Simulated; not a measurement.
# Ni2F4, a composed functional: a self-consistent calculation at fixed positions

Program: an electronic-structure code (development build), plane waves with its own PAW datasets. The cell matches entry 9009077 of the Crystallography Open Database, at 0.971 times its volume per atom.

## Input

Lengths are in Å, energies in eV and positions fractional. Keys for the starting density, mixing and convergence are left out.

```yaml
crystal:
  lattice:
    - [4.60504656, 0.0, 0.0]
    - [0.0, 4.60504656, 0.0]
    - [0.0, 0.0, 3.0533956]
  atoms:
    - { symbol: Ni, position: [0.0, 0.0, 0.0], spin: 2.0 }
    - { symbol: Ni, position: [0.5, 0.5, 0.5], spin: 2.0 }
    - { symbol: F, position: [0.302, 0.302, 0.0] }
    - { symbol: F, position: [0.198, 0.802, 0.5] }
    - { symbol: F, position: [0.698, 0.698, 0.0] }
    - { symbol: F, position: [0.802, 0.198, 0.5] }
kpoints:
  mp_grid: { grid: [2, 2, 4], shift: [0, 0, 0] }
magnetization:
  spin_polarized: true
scf:
  occupations: { method: cold, width: 0.0188 }
  lower_state_search: full
hamiltonian:
  pseudopotentials: { kind: paw }
  xc:
    exchange: hjs_pbesol
    correlation: pbesol
    exx: { coeff: 0.284, omega: 0.232 }
basis:
  ecutwfc: 420
```

## Result

The hybrid ran on the mesh above. Its free energy and density were then corrected to a 4×4×6 mesh, by adding the change that a PBEsol run showed between the two meshes.

- Free energy: -14843.3773 eV per cell, -2473.8962 eV per atom (its zero depends on the PAW datasets)
- Valence electrons: 64
- Spin: collinear
- Total spin moment of the cell: about 0.0 μB

Electrons near each atom are the smooth valence density's integral over a sphere (radii in Å: Ni 1.38, F 0.96). The spheres may overlap, only waves up to 11 Å⁻¹ are summed, and the values aren't ionic charges. The spin moments are the program's own, from other spheres that don't overlap.

| Atom | Electrons | Spin moment, μB |
|---|---|---|
| Ni 1 | 17.68 | -1.75 |
| Ni 2 | 17.68 | 1.75 |
| F 3 | 6.78 | 0.03 |
| F 4 | 6.78 | -0.03 |
| F 5 | 6.78 | 0.03 |
| F 6 | 6.78 | -0.03 |

Long-wave Fourier components of the smooth valence density, as its integral over the cell times exp(-iG·r), in electrons:

| h k l | d, Å | Re | Im |
|---|---|---|---|
| 1 1 0 | 3.256 | 30.0 | 0.00 |
| 1 -1 0 | 3.256 | 30.0 | 0.00 |
| 0 1 1 | 2.545 | 18.3 | 0.00 |
| 0 1 -1 | 2.545 | 18.3 | 0.00 |
| 1 0 1 | 2.545 | 18.3 | 0.00 |
| 1 0 -1 | 2.545 | 18.3 | 0.00 |
| 0 2 0 | 2.303 | 8.76 | 0.00 |
| 2 0 0 | 2.303 | 8.76 | 0.00 |
| 1 1 1 | 2.227 | -16.0 | 0.00 |
| 1 1 -1 | 2.227 | -16.0 | 0.00 |
| 1 -1 1 | 2.227 | 16.0 | 0.00 |
| 1 -1 -1 | 2.227 | 16.0 | 0.00 |
| 1 2 0 | 2.059 | 9.51 | 0.00 |
| 1 -2 0 | 2.059 | -9.51 | 0.00 |

This state isn't known to be the ground state.
